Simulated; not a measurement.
# NbF3Pd3Ru, a composed functional: a self-consistent calculation at fixed positions

Program: an electronic-structure code (development build), plane waves with its own PAW datasets. The cell is a stack of two films. It was generated, and needn't be a real material.

## Input

Lengths are in Å, energies in eV and positions fractional. Keys for the starting density, mixing and convergence are left out.

```yaml
crystal:
  lattice:
    - [3.947858, 0.005218, 0.003531]
    - [-0.005218, -3.878702, 0.031793]
    - [0.007634, -0.068731, 8.740041]
  atoms:
    - { symbol: Nb, position: [0.527821, 0.972689, 0.35889] }
    - { symbol: F, position: [0.516383, 0.50519, 0.340553] }
    - { symbol: F, position: [0.060785, 0.044511, 0.354757] }
    - { symbol: F, position: [0.564674, 0.040763, 0.106438] }
    - { symbol: Pd, position: [0.103768, 0.593058, 0.825703] }
    - { symbol: Pd, position: [0.620891, 0.125761, 0.834264] }
    - { symbol: Pd, position: [0.080159, 0.079076, 0.586576] }
    - { symbol: Ru, position: [0.518701, 0.647004, 0.616965] }
kpoints:
  mp_grid: { grid: [5, 5, 2], shift: [0.5, 0.0, 0.0] }
magnetization:
  spin_polarized: false
scf:
  occupations: { method: fermi_dirac }
  lower_state_search: "off"
hamiltonian:
  pseudopotentials: { kind: paw }
  xc:
    exchange: { pbe: { weight: 1.0, kappa: 0.987, mu: 0.1416 } }
    correlation: lyp
basis:
  ecutwfc: 420
```

## Result

- Free energy: -33455.9214 eV per cell, -4181.9902 eV per atom (its zero depends on the PAW datasets)
- Energy extrapolated to zero smearing: -33455.7806 eV per cell
- Valence electrons: 104
- k-points at the start of the run: 26
- Spin: not polarised

Electrons near each atom are the smooth valence density's integral over a sphere (radii in Å: Nb 1.40, F 0.96, Pd 1.40, Ru 1.40). The spheres may overlap, only waves up to 11 Å⁻¹ are summed, and the values aren't ionic charges.

| Atom | Electrons |
|---|---|
| Nb 1 | 12.04 |
| F 2 | 6.86 |
| F 3 | 6.87 |
| F 4 | 6.62 |
| Pd 5 | 17.24 |
| Pd 6 | 17.16 |
| Pd 7 | 17.53 |
| Ru 8 | 15.19 |

Long-wave Fourier components of the smooth valence density, as its integral over the cell times exp(-iG·r), in electrons:

| h k l | d, Å | Re | Im |
|---|---|---|---|
| 0 0 1 | 8.739 | -19.1 | 24.3 |
| 0 0 2 | 4.370 | -11.9 | 13.3 |
| 1 0 0 | 3.948 | -13.1 | -1.93 |
| 0 1 0 | 3.878 | 17.3 | -0.93 |
| 1 0 1 | 3.600 | 1.88 | 17.1 |
| 1 0 -1 | 3.595 | -4.13 | -2.37 |
| 0 1 1 | 3.566 | -8.09 | -13.1 |
| 0 1 -1 | 3.524 | -3.86 | 5.42 |
| 1 0 2 | 2.932 | 0.91 | -2.63 |
| 1 0 -2 | 2.927 | 6.07 | -0.86 |
| 0 1 2 | 2.924 | 10.0 | -4.20 |
| 0 0 3 | 2.913 | -3.07 | 6.48 |
| 0 1 -2 | 2.878 | 3.21 | 1.22 |
| 1 -1 0 | 2.770 | -5.33 | 8.81 |

This state isn't known to be the ground state.
